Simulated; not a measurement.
# Sr4H7, r2SCAN: a self-consistent calculation at fixed positions

Program: an electronic-structure code (development build), plane waves with its own PAW datasets. The cell is a crystal's, with a point defect. It was generated, and needn't be a real material. It carries a charge of +2 e.

## Input

Lengths are in Å, energies in eV and positions fractional. Keys for the starting density, mixing and convergence are left out.

```yaml
crystal:
  lattice:
    - [6.413838, -0.009391, 0.08747]
    - [-0.005695, 3.939379, -0.025363]
    - [0.100424, -0.048023, 7.335519]
  atoms:
    - { symbol: Sr, position: [0.249014, 0.235653, 0.877703] }
    - { symbol: Sr, position: [0.241748, 0.763584, 0.377702] }
    - { symbol: Sr, position: [0.766408, 0.272516, 0.608692] }
    - { symbol: Sr, position: [0.744466, 0.756827, 0.091394] }
    - { symbol: H, position: [0.623815, 0.270663, 0.912029] }
    - { symbol: H, position: [0.855527, 0.74487, 0.413695] }
    - { symbol: H, position: [0.130349, 0.265087, 0.568183] }
    - { symbol: H, position: [0.377119, 0.740964, 0.096576] }
    - { symbol: H, position: [0.052021, 0.262866, 0.16143] }
    - { symbol: H, position: [0.456586, 0.775598, 0.667095] }
    - { symbol: H, position: [0.562507, 0.22692, 0.349898] }
kpoints:
  mp_grid: { grid: [3, 5, 3], shift: [0.0, 0.0, 0.0] }
magnetization:
  spin_polarized: false
scf:
  occupations: { method: fermi_dirac }
  lower_state_search: "off"
hamiltonian:
  pseudopotentials: { kind: paw }
  xc: r2scan
total_charge: 2
basis:
  ecutwfc: 500
```

## Result

- Free energy: -14347.9334 eV per cell, -1304.3576 eV per atom (its zero depends on the PAW datasets)
- Energy extrapolated to zero smearing: -14347.8595 eV per cell
- Valence electrons: 45
- k-points at the start of the run: 23
- Spin: not polarised

Electrons near each atom are the smooth valence density's integral over a sphere (radii in Å: Sr 1.40, H 0.66). The spheres may overlap, only waves up to 11 Å⁻¹ are summed, and the values aren't ionic charges.

| Atom | Electrons |
|---|---|
| Sr 1 | 7.93 |
| Sr 2 | 7.95 |
| Sr 3 | 7.97 |
| Sr 4 | 7.92 |
| H 5 | 0.65 |
| H 6 | 0.62 |
| H 7 | 0.65 |
| H 8 | 0.64 |
| H 9 | 0.59 |
| H 10 | 0.58 |
| H 11 | 0.57 |

Long-wave Fourier components of the smooth valence density, as the integral over the cell of the density times exp(-iG·r), in electrons:

| h k l | d, Å | Re | Im |
|---|---|---|---|
| 0 0 1 | 7.333 | -0.22 | -0.36 |
| 1 0 0 | 6.412 | -0.24 | -0.24 |
| 1 0 1 | 4.894 | -2.35 | -0.44 |
| 1 0 -1 | 4.763 | -1.61 | 0.95 |
| 0 1 0 | 3.939 | 0.37 | -1.05 |
| 0 0 2 | 3.667 | 4.67 | -0.25 |
| 0 1 -1 | 3.489 | -13.1 | 1.09 |
| 0 1 1 | 3.452 | 14.1 | -0.07 |
| 1 -1 0 | 3.360 | -0.51 | 0.15 |
| 1 1 0 | 3.352 | -0.17 | -2.97 |
| 1 0 2 | 3.221 | 17.1 | 1.95 |
| 2 0 0 | 3.206 | -18.3 | -0.67 |
| 1 0 -2 | 3.146 | -15.6 | 3.68 |
| 1 -1 1 | 3.085 | 12.9 | 1.76 |

This state isn't known to be the ground state.
